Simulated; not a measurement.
# PtGeHf, PBE: a self-consistent calculation at fixed positions

Program: an electronic-structure code (development build), plane waves with its own PAW datasets. The cell is a known structure type with other elements put in, then strained and with its atoms displaced. It was generated, and needn't be a real material.

## Input

Lengths are in Å, energies in eV and positions fractional. Keys for the starting density, mixing and convergence are left out.

```yaml
crystal:
  lattice:
    - [-0.012161, 3.02935, 3.040924]
    - [3.040691, -0.031924, 3.060687]
    - [3.030898, 3.039319, -0.022131]
  atoms:
    - { symbol: Pt, position: [0.413753, 0.547805, 0.522677] }
    - { symbol: Ge, position: [0.91777, 0.046394, 0.93637] }
    - { symbol: Hf, position: [0.245939, 0.226766, 0.245839] }
kpoints:
  mp_grid: { grid: [5, 5, 5], shift: [0.0, 0.5, 0.5] }
magnetization:
  spin_polarized: false
scf:
  occupations: { method: cold, width: 0.0296 }
  lower_state_search: "off"
hamiltonian:
  pseudopotentials: { kind: paw }
  xc: pbe
basis:
  ecutwfc: 420
```

## Result

- Free energy: -32539.1950 eV per cell, -10846.3983 eV per atom (its zero depends on the PAW datasets)
- Energy extrapolated to zero smearing: -32539.1950 eV per cell
- Valence electrons: 58
- k-points at the start of the run: 63
- Spin: not polarised

Electrons near each atom are the smooth valence density's integral over a sphere (radii in Å: Pt 1.40, Ge 1.40, Hf 1.40). The spheres may overlap, only waves up to 11 Å⁻¹ are summed, and the values aren't ionic charges.

| Atom | Electrons |
|---|---|
| Pt 1 | 17.22 |
| Ge 2 | 13.25 |
| Hf 3 | 24.48 |

Long-wave Fourier components of the smooth valence density, as the integral over the cell of the density times exp(-iG·r), in electrons:

| h k l | d, Å | Re | Im |
|---|---|---|---|
| 0 1 0 | 3.547 | 1.07 | -18.3 |
| 0 0 1 | 3.532 | -2.09 | -13.3 |
| 1 0 0 | 3.517 | -0.99 | -20.3 |
| 1 1 1 | 3.498 | -7.45 | 23.6 |
| 1 1 0 | 3.062 | 2.89 | 1.82 |
| 1 0 1 | 3.050 | -1.52 | 11.2 |
| 0 1 1 | 3.042 | 2.28 | -6.74 |
| 0 1 -1 | 2.176 | 26.4 | -4.55 |
| 1 -1 0 | 2.162 | 23.3 | 9.44 |
| 1 0 -1 | 2.159 | 26.4 | 5.46 |
| 1 2 1 | 2.157 | 26.9 | 5.55 |
| 2 1 1 | 2.146 | 21.8 | 14.2 |
| 1 1 2 | 2.146 | 24.0 | 9.20 |
| 1 2 0 | 1.852 | -2.02 | 10.3 |

This state isn't known to be the ground state.
